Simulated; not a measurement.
# SmS2Rb, PBE: a self-consistent calculation at fixed positions

Program: an electronic-structure code (development build), plane waves with its own PAW datasets. The cell is a known structure type with other elements put in, at an estimated volume. It was generated, and needn't be a real material.

## Input

Lengths are in Å, energies in eV and positions fractional. Keys for the starting density, mixing and convergence are left out.

```yaml
crystal:
  lattice:
    - [2.079107, 3.601115, 0.0]
    - [-2.079107, 3.601115, 0.0]
    - [-2.079107, 1.200368, 7.770836]
  atoms:
    - { symbol: Sm, position: [0.5, 0.0, 0.5] }
    - { symbol: S, position: [0.2315, 0.537, 0.6945] }
    - { symbol: S, position: [0.7685, 0.463, 0.3055] }
    - { symbol: Rb, position: [0.0, 0.0, 0.0] }
kpoints:
  mp_grid: { grid: [5, 5, 3], shift: [0.0, 0.5, 0.5] }
magnetization:
  spin_polarized: false
scf:
  occupations: { method: fermi_dirac }
  lower_state_search: "off"
hamiltonian:
  pseudopotentials: { kind: paw }
  xc: pbe
basis:
  ecutwfc: 420
```

## Result

- Free energy: -13318.6279 eV per cell, -3329.6570 eV per atom (its zero depends on the PAW datasets)
- Energy extrapolated to zero smearing: -13318.2324 eV per cell
- Valence electrons: 37
- k-points at the start of the run: 24
- Spin: not polarised

Electrons near each atom are the smooth valence density's integral over a sphere (radii in Å: Sm 1.40, S 1.32, Rb 1.40). The spheres may overlap, only waves up to 11 Å⁻¹ are summed, and the values aren't ionic charges.

| Atom | Electrons |
|---|---|
| Sm 1 | 13.62 |
| S 2 | 5.33 |
| S 3 | 5.33 |
| Rb 4 | 7.47 |

Long-wave Fourier components of the smooth valence density, as its integral over the cell times exp(-iG·r), in electrons:

| h k l | d, Å | Re | Im |
|---|---|---|---|
| 0 0 1 | 7.771 | -10.2 | 0.00 |
| 0 0 2 | 3.885 | 10.2 | 0.00 |
| 1 1 0 | 3.559 | -4.08 | 0.00 |
| 0 1 1 | 3.559 | -4.08 | 0.00 |
| 1 0 0 | 3.559 | -4.08 | 0.00 |
| 1 1 1 | 3.441 | 8.17 | 0.00 |
| 0 1 0 | 3.441 | 8.17 | 0.00 |
| 1 0 -1 | 3.441 | 8.17 | 0.00 |
| 1 1 -1 | 3.063 | 18.1 | 0.00 |
| 1 0 1 | 3.063 | 18.1 | 0.00 |
| 0 1 2 | 3.063 | 18.1 | 0.00 |
| 0 1 -1 | 2.850 | -1.66 | 0.00 |
| 1 0 -2 | 2.850 | -1.66 | 0.00 |
| 1 1 2 | 2.850 | -1.66 | 0.00 |

This state isn't known to be the ground state.
